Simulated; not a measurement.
# H6Lu10, a composed functional: a self-consistent calculation at fixed positions

Program: an electronic-structure code (development build), plane waves with its own PAW datasets. The cell is a known structure type with other elements put in, then strained and with its atoms displaced. It was generated, and needn't be a real material.

## Input

Lengths are in Å, energies in eV and positions fractional. Keys for the starting density, mixing and convergence are left out.

```yaml
crystal:
  lattice:
    - [7.818938, 0.098864, -0.012225]
    - [-3.82385, 6.836092, -0.134376]
    - [-0.009157, -0.121508, 5.825312]
  atoms:
    - { symbol: H, position: [0.616776, 0.010801, 0.256171] }
    - { symbol: H, position: [0.60202, 0.601588, 0.75961] }
    - { symbol: H, position: [0.995499, 0.591859, 0.253522] }
    - { symbol: H, position: [0.394113, 0.994749, 0.754483] }
    - { symbol: H, position: [0.388545, 0.383479, 0.2548] }
    - { symbol: H, position: [0.99256, 0.3927, 0.7459] }
    - { symbol: Lu, position: [0.228738, 0.986957, 0.246967] }
    - { symbol: Lu, position: [0.234893, 0.235669, 0.747039] }
    - { symbol: Lu, position: [0.011381, 0.245249, 0.24161] }
    - { symbol: Lu, position: [0.764373, 0.998586, 0.739778] }
    - { symbol: Lu, position: [0.739878, 0.752808, 0.257605] }
    - { symbol: Lu, position: [0.996642, 0.754166, 0.737939] }
    - { symbol: Lu, position: [0.672093, 0.330982, 2.2e-05] }
    - { symbol: Lu, position: [0.342116, 0.67522, 0.507351] }
    - { symbol: Lu, position: [0.336064, 0.657586, 0.989221] }
    - { symbol: Lu, position: [0.670102, 0.335464, 0.496932] }
kpoints:
  mp_grid: { grid: [3, 3, 3], shift: [0.5, 0.5, 0.0] }
magnetization:
  spin_polarized: false
scf:
  occupations: { method: fermi_dirac, width: 0.0462 }
  lower_state_search: "off"
hamiltonian:
  pseudopotentials: { kind: paw }
  xc: { exchange: r2scan, correlation: pbe }
basis:
  ecutwfc: 500
```

## Result

- Free energy: -147503.5903 eV per cell, -9218.9744 eV per atom (its zero depends on the PAW datasets)
- Energy extrapolated to zero smearing: -147503.5510 eV per cell
- Valence electrons: 256
- k-points at the start of the run: 14
- Spin: not polarised

Electrons near each atom are the smooth valence density's integral over a sphere (radii in Å: H 0.66, Lu 1.40). The spheres may overlap, only waves up to 11 Å⁻¹ are summed, and the values aren't ionic charges.

| Atom | Electrons |
|---|---|
| H 1 | 0.54 |
| H 2 | 0.53 |
| H 3 | 0.53 |
| H 4 | 0.53 |
| H 5 | 0.53 |
| H 6 | 0.53 |
| Lu 7 | 22.82 |
| Lu 8 | 22.85 |
| Lu 9 | 22.84 |
| Lu 10 | 22.87 |
| Lu 11 | 22.86 |
| Lu 12 | 22.85 |
| Lu 13 | 22.96 |
| Lu 14 | 23.01 |
| Lu 15 | 22.99 |
| Lu 16 | 22.97 |

Long-wave Fourier components of the smooth valence density, as its integral over the cell times exp(-iG·r), in electrons:

| h k l | d, Å | Re | Im |
|---|---|---|---|
| 0 1 0 | 6.880 | 2.54 | 1.90 |
| 1 0 0 | 6.871 | 4.41 | 0.58 |
| 1 -1 0 | 6.725 | 6.00 | 3.31 |
| 0 0 1 | 5.822 | -3.06 | 2.08 |
| 0 1 -1 | 4.537 | -1.42 | -5.14 |
| 1 0 -1 | 4.492 | -0.27 | -3.97 |
| 1 -1 1 | 4.441 | -1.68 | 0.99 |
| 1 0 1 | 4.393 | 1.01 | -1.41 |
| 1 -1 -1 | 4.363 | 0.09 | 2.86 |
| 0 1 1 | 4.356 | -3.46 | -4.16 |
| 1 1 0 | 4.000 | 43.1 | -6.62 |
| 1 -2 0 | 3.913 | 42.7 | -1.57 |
| 2 -1 0 | 3.909 | 41.7 | -5.49 |
| 0 2 0 | 3.440 | -71.4 | 0.67 |

This state isn't known to be the ground state.
